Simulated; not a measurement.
# BaS2Cu2, r2SCAN: a self-consistent calculation at fixed positions

Program: an electronic-structure code (development build), plane waves with its own PAW datasets. The cell is a known structure type with other elements put in, then strained and with its atoms displaced. It was generated, and needn't be a real material.

## Input

Lengths are in Å, energies in eV and positions fractional. Keys for the starting density, mixing and convergence are left out.

```yaml
crystal:
  lattice:
    - [-0.023362, 3.847237, -0.103764]
    - [3.991421, -0.023362, -0.064646]
    - [2.089523, 2.081267, -6.30497]
  atoms:
    - { symbol: Ba, position: [0.00727, 0.017072, 0.997265] }
    - { symbol: S, position: [0.353635, 0.367637, 0.277665] }
    - { symbol: S, position: [0.639913, 0.630518, 0.730698] }
    - { symbol: Cu, position: [0.772674, 0.255519, 0.499951] }
    - { symbol: Cu, position: [0.257644, 0.759128, 0.502537] }
kpoints:
  mp_grid: { grid: [5, 5, 3], shift: [0.0, 0.0, 0.5] }
magnetization:
  spin_polarized: true
  magnetic_field: 12.05
scf:
  occupations: { method: fermi_dirac }
hamiltonian:
  pseudopotentials: { kind: paw }
  xc: r2scan
basis:
  ecutwfc: 500
```

## Result

- Free energy: -21043.9656 eV per cell, -4208.7931 eV per atom (its zero depends on the PAW datasets)
- Energy extrapolated to zero smearing: -21043.9648 eV per cell
- Valence electrons: 60
- k-points at the start of the run: 38
- Spin: collinear, with every site's spin moment under 0.01 μB

Electrons near each atom are the smooth valence density's integral over a sphere (radii in Å: Ba 1.40, S 1.32, Cu 1.40). The spheres may overlap, only waves up to 11 Å⁻¹ are summed, and the values aren't ionic charges.

| Atom | Electrons |
|---|---|
| Ba 1 | 7.40 |
| S 2 | 5.52 |
| S 3 | 5.49 |
| Cu 4 | 18.66 |
| Cu 5 | 18.61 |

Long-wave Fourier components of the smooth valence density, as its integral over the cell times exp(-iG·r), in electrons:

| h k l | d, Å | Re | Im |
|---|---|---|---|
| 0 0 1 | 6.211 | -29.5 | 0.44 |
| 0 1 1 | 3.836 | -0.41 | -0.32 |
| 0 1 0 | 3.762 | 0.16 | -0.57 |
| 1 0 1 | 3.729 | -1.43 | 0.02 |
| 1 0 0 | 3.616 | 1.68 | -0.45 |
| 0 0 2 | 3.106 | 27.8 | -0.04 |
| 0 1 2 | 2.923 | 8.36 | -0.49 |
| 1 0 2 | 2.897 | 8.13 | -0.28 |
| 0 1 -1 | 2.826 | 6.77 | -0.25 |
| 1 -1 0 | 2.786 | -20.5 | 1.64 |
| 1 1 1 | 2.749 | -20.4 | 3.80 |
| 1 0 -1 | 2.743 | 5.04 | 0.14 |
| 1 1 2 | 2.574 | 28.7 | -4.51 |
| 1 -1 1 | 2.558 | 29.1 | -1.35 |

This state isn't known to be the ground state.
